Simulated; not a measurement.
# Ba4Si4Zn4, a composed functional: a self-consistent calculation at fixed positions

Program: an electronic-structure code (development build), plane waves with its own PAW datasets. The cell is a crystal's, with a point defect. It was generated, and needn't be a real material.

## Input

Lengths are in Å, energies in eV and positions fractional. Keys for the starting density, mixing and convergence are left out.

```yaml
crystal:
  lattice:
    - [6.428034, 3.731964, 0.018776]
    - [-2.168293, 3.776331, 0.018764]
    - [1.4e-05, 0.04783, 9.774039]
  atoms:
    - { symbol: Ba, position: [0.010719, 0.016843, 0.957976] }
    - { symbol: Ba, position: [0.506985, 0.525021, 0.014052] }
    - { symbol: Ba, position: [0.99917, 0.038957, 0.494897] }
    - { symbol: Ba, position: [0.501379, 0.464692, 0.516734] }
    - { symbol: Si, position: [0.144492, 0.509656, 0.264191] }
    - { symbol: Zn, position: [0.679681, 0.988175, 0.245145] }
    - { symbol: Si, position: [0.322531, 0.02808, 0.732014] }
    - { symbol: Si, position: [0.827324, 0.489743, 0.792299] }
    - { symbol: Zn, position: [0.112421, 0.430557, 0.776739] }
    - { symbol: Si, position: [0.665953, 0.044638, 0.766129] }
    - { symbol: Zn, position: [0.309169, 0.034703, 0.268285] }
    - { symbol: Zn, position: [0.806882, 0.397631, 0.246013] }
kpoints:
  mp_grid: { grid: [3, 4, 2], shift: [0.5, 0.5, 0.0] }
magnetization:
  spin_polarized: false
scf:
  occupations: { method: fermi_dirac }
  lower_state_search: "off"
hamiltonian:
  pseudopotentials: { kind: paw }
  xc: { exchange: { rpw86: 0.48, rpbe: 0.52 }, correlation: lda }
basis:
  ecutwfc: 420
```

## Result

- Free energy: -40288.3557 eV per cell, -3357.3630 eV per atom (its zero depends on the PAW datasets)
- Energy extrapolated to zero smearing: -40288.2253 eV per cell
- Valence electrons: 104
- k-points at the start of the run: 12
- Spin: not polarised

Electrons near each atom are the smooth valence density's integral over a sphere (radii in Å: Ba 1.40, Si 1.40, Zn 1.40). The spheres may overlap, only waves up to 11 Å⁻¹ are summed, and the values aren't ionic charges.

| Atom | Electrons |
|---|---|
| Ba 1 | 7.55 |
| Ba 2 | 7.42 |
| Ba 3 | 7.43 |
| Ba 4 | 7.42 |
| Si 5 | 3.29 |
| Zn 6 | 11.55 |
| Si 7 | 3.29 |
| Si 8 | 3.66 |
| Zn 9 | 11.68 |
| Si 10 | 3.38 |
| Zn 11 | 11.30 |
| Zn 12 | 11.60 |

Long-wave Fourier components of the smooth valence density, as the integral over the cell of the density times exp(-iG·r), in electrons:

| h k l | d, Å | Re | Im |
|---|---|---|---|
| 0 0 1 | 9.774 | 1.57 | -14.0 |
| 1 0 0 | 7.433 | 4.08 | 3.00 |
| 1 0 1 | 5.930 | 14.0 | 12.9 |
| 1 0 -1 | 5.902 | -10.4 | -9.23 |
| 0 0 2 | 4.887 | -26.2 | 7.56 |
| 0 1 0 | 4.354 | 2.58 | -15.1 |
| 1 0 2 | 4.093 | 0.46 | 4.69 |
| 1 0 -2 | 4.074 | -7.48 | -10.5 |
| 0 1 1 | 3.990 | -4.64 | -12.6 |
| 0 1 -1 | 3.965 | -1.39 | 16.7 |
| 1 1 0 | 3.765 | -0.75 | -7.98 |
| 1 -1 0 | 3.749 | -1.84 | 3.13 |
| 2 0 0 | 3.716 | -3.04 | -5.55 |
| 1 1 1 | 3.525 | -9.23 | -2.17 |

This state isn't known to be the ground state.
